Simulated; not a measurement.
# ErBRh3, PBE: a self-consistent calculation at fixed positions

Program: an electronic-structure code (development build), plane waves with its own PAW datasets. The cell is strained, with displaced atoms. It was generated, and needn't be a real material.

## Input

Lengths are in Å, energies in eV and positions fractional. Keys for the starting density, mixing and convergence are left out.

```yaml
crystal:
  lattice:
    - [4.023488, 0.00084, -0.019084]
    - [0.00084, 4.082085, 0.037401]
    - [-0.019084, 0.037401, 4.029053]
  atoms:
    - { symbol: Er, position: [0.002809, 0.008033, 0.007728] }
    - { symbol: B, position: [0.515979, 0.49704, 0.509849] }
    - { symbol: Rh, position: [0.974363, 0.488019, 0.487943] }
    - { symbol: Rh, position: [0.485266, 0.014309, 0.489335] }
    - { symbol: Rh, position: [0.487414, 0.481193, 0.959071] }
kpoints:
  mp_grid: { grid: [5, 5, 5], shift: [0.0, 0.5, 0.5] }
magnetization:
  spin_polarized: false
scf:
  occupations: { method: fermi_dirac }
  lower_state_search: "off"
hamiltonian:
  pseudopotentials: { kind: paw }
  xc: pbe
basis:
  ecutwfc: 420
```

## Result

- Free energy: -31452.3364 eV per cell, -6290.4673 eV per atom (its zero depends on the PAW datasets)
- Energy extrapolated to zero smearing: -31451.9866 eV per cell
- Valence electrons: 76
- k-points at the start of the run: 63
- Spin: not polarised

Electrons near each atom are the smooth valence density's integral over a sphere (radii in Å: Er 1.40, B 1.15, Rh 1.40). The spheres may overlap, only waves up to 11 Å⁻¹ are summed, and the values aren't ionic charges.

| Atom | Electrons |
|---|---|
| Er 1 | 20.30 |
| B 2 | 4.17 |
| Rh 3 | 16.78 |
| Rh 4 | 16.70 |
| Rh 5 | 16.81 |

Long-wave Fourier components of the smooth valence density, as its integral over the cell times exp(-iG·r), in electrons:

| h k l | d, Å | Re | Im |
|---|---|---|---|
| 0 1 0 | 4.082 | 2.16 | -4.64 |
| 0 0 1 | 4.028 | 1.74 | 0.78 |
| 1 0 0 | 4.023 | 2.05 | -0.23 |
| 0 1 1 | 2.894 | 5.63 | -3.52 |
| 1 1 0 | 2.866 | 5.11 | -1.52 |
| 1 -1 0 | 2.865 | 5.25 | -2.90 |
| 1 0 -1 | 2.860 | 5.25 | 1.60 |
| 0 1 -1 | 2.841 | 5.26 | 3.15 |
| 1 0 1 | 2.833 | 5.72 | -5.36 |
| 1 -1 -1 | 2.357 | 35.8 | -0.36 |
| 1 1 1 | 2.342 | 34.6 | 5.57 |
| 1 1 -1 | 2.329 | 35.6 | 0.05 |
| 1 -1 1 | 2.313 | 34.9 | 5.16 |
| 0 2 0 | 2.041 | 31.1 | 0.36 |

This state isn't known to be the ground state.
